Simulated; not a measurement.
# Rb2Cl6H, r2SCAN: a self-consistent calculation at fixed positions

Program: an electronic-structure code (development build), plane waves with its own PAW datasets. The cell is a known structure type with other elements put in, at an estimated volume. It was generated, and needn't be a real material.

## Input

Lengths are in Å, energies in eV and positions fractional. Keys for the starting density, mixing and convergence are left out.

```yaml
crystal:
  lattice:
    - [0.0, 4.960891, 4.960891]
    - [4.960891, 0.0, 4.960891]
    - [4.960891, 4.960891, 0.0]
  atoms:
    - { symbol: Rb, position: [0.25, 0.25, 0.25] }
    - { symbol: Rb, position: [0.75, 0.75, 0.75] }
    - { symbol: Cl, position: [0.75979, 0.24021, 0.24021] }
    - { symbol: Cl, position: [0.24021, 0.75979, 0.24021] }
    - { symbol: Cl, position: [0.24021, 0.75979, 0.75979] }
    - { symbol: Cl, position: [0.75979, 0.24021, 0.75979] }
    - { symbol: Cl, position: [0.24021, 0.24021, 0.75979] }
    - { symbol: Cl, position: [0.75979, 0.75979, 0.24021] }
    - { symbol: H, position: [0.0, 0.0, 0.0] }
kpoints:
  mp_grid: { grid: [3, 3, 3], shift: [0.0, 0.0, 0.0] }
magnetization:
  spin_polarized: false
scf:
  occupations: { method: gaussian, width: 0.0732 }
  lower_state_search: "off"
hamiltonian:
  pseudopotentials: { kind: paw }
  xc: r2scan
basis:
  ecutwfc: 500
```

## Result

- Free energy: -13078.1370 eV per cell, -1453.1263 eV per atom (its zero depends on the PAW datasets)
- Energy extrapolated to zero smearing: -13078.0948 eV per cell
- Valence electrons: 61
- k-points at the start of the run: 4
- Spin: not polarised

Electrons near each atom are the smooth valence density's integral over a sphere (radii in Å: Rb 1.40, Cl 1.28, H 0.66). The spheres may overlap, only waves up to 11 Å⁻¹ are summed, and the values aren't ionic charges.

| Atom | Electrons |
|---|---|
| Rb 1 | 7.45 |
| Rb 2 | 7.45 |
| Cl 3 | 6.00 |
| Cl 4 | 6.00 |
| Cl 5 | 6.00 |
| Cl 6 | 6.00 |
| Cl 7 | 6.00 |
| Cl 8 | 6.00 |
| H 9 | 0.31 |

Long-wave Fourier components of the smooth valence density, as its integral over the cell times exp(-iG·r), in electrons:

| h k l | d, Å | Re | Im |
|---|---|---|---|
| 0 0 1 | 5.728 | 2.87 | 0.00 |
| 0 1 0 | 5.728 | 2.87 | 0.00 |
| 1 0 0 | 5.728 | 2.87 | 0.00 |
| 1 1 1 | 5.728 | 2.87 | 0.00 |
| 0 1 1 | 4.961 | -1.21 | 0.00 |
| 1 0 1 | 4.961 | -1.21 | 0.00 |
| 1 1 0 | 4.961 | -1.21 | 0.00 |
| 0 1 -1 | 3.508 | 2.13 | 0.00 |
| 1 0 -1 | 3.508 | 2.13 | 0.00 |
| 1 1 2 | 3.508 | 2.13 | 0.00 |
| 1 2 1 | 3.508 | 2.13 | 0.00 |
| 1 -1 0 | 3.508 | 2.13 | 0.00 |
| 2 1 1 | 3.508 | 2.13 | 0.00 |
| 0 0 2 | 2.864 | -26.6 | 0.00 |

This state isn't known to be the ground state.
